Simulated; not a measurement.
# SMnO3, HSE06: a self-consistent calculation at fixed positions

Program: an electronic-structure code (development build), plane waves with its own PAW datasets. The cell is a known structure type with other elements put in, at an estimated volume. It was generated, and needn't be a real material.

## Input

Lengths are in Å, energies in eV and positions fractional. Keys for the starting density, mixing and convergence are left out.

```yaml
crystal:
  lattice:
    - [3.63824825, 0.0, 0.0]
    - [0.0, 3.58651924, 0.0]
    - [-0.00637854, 0.0, 3.61218581]
  atoms:
    - { symbol: S, position: [0.9, 0.0, 0.8983] }
    - { symbol: Mn, position: [0.416, 0.5, 0.3803], spin: 4.5 }
    - { symbol: O, position: [0.3733, 0.0, 0.393] }
    - { symbol: O, position: [0.3821, 0.5, 0.896] }
    - { symbol: O, position: [0.8769, 0.5, 0.397] }
kpoints:
  mp_grid: { grid: [5, 5, 5], shift: [0, 0, 0] }
magnetization:
  spin_polarized: true
scf:
  occupations: { method: cold, width: 0.0202 }
hamiltonian:
  pseudopotentials: { kind: paw }
  xc: hse06
basis:
  ecutwfc: 420
```

## Result

- Free energy: -6493.7784 eV per cell, -1298.7557 eV per atom (its zero depends on the PAW datasets)
- Energy extrapolated to zero smearing: -6493.7784 eV per cell
- Valence electrons: 39
- k-points at the start of the run: 39
- Spin: collinear
- Total spin moment of the cell: about 1.1 μB

Electrons near each atom are the smooth valence density's integral over a sphere (radii in Å: S 1.32, Mn 1.40, O 0.95). The spheres may overlap, only waves up to 11 Å⁻¹ are summed, and the values aren't ionic charges. The spin moments are the program's own, from other spheres that don't overlap.

| Atom | Electrons | Spin moment, μB |
|---|---|---|
| S 1 | 4.66 | -1.09 |
| Mn 2 | 17.08 | 2.15 |
| O 3 | 5.75 | -0.01 |
| O 4 | 5.75 | -0.04 |
| O 5 | 5.77 | -0.03 |

Long-wave Fourier components of the smooth valence density, as its integral over the cell times exp(-iG·r), in electrons:

| h k l | d, Å | Re | Im |
|---|---|---|---|
| 1 0 0 | 3.638 | -10.7 | -7.16 |
| 0 0 1 | 3.612 | -9.50 | -8.80 |
| 0 1 0 | 3.587 | -12.9 | 0.00 |
| 1 0 -1 | 2.566 | 6.64 | -2.45 |
| 1 0 1 | 2.561 | 2.28 | 6.57 |
| 1 1 0 | 2.554 | 6.59 | 2.65 |
| 1 -1 0 | 2.554 | 6.59 | 2.65 |
| 0 1 1 | 2.545 | 4.90 | 4.74 |
| 0 1 -1 | 2.545 | 4.90 | -4.74 |
| 1 1 -1 | 2.087 | 2.86 | 2.83 |
| 1 -1 -1 | 2.087 | 2.86 | 2.83 |
| 1 1 1 | 2.084 | -0.59 | 2.98 |
| 1 -1 1 | 2.084 | -0.59 | 2.98 |
| 2 0 0 | 1.819 | 3.64 | 14.1 |

This state isn't known to be the ground state.
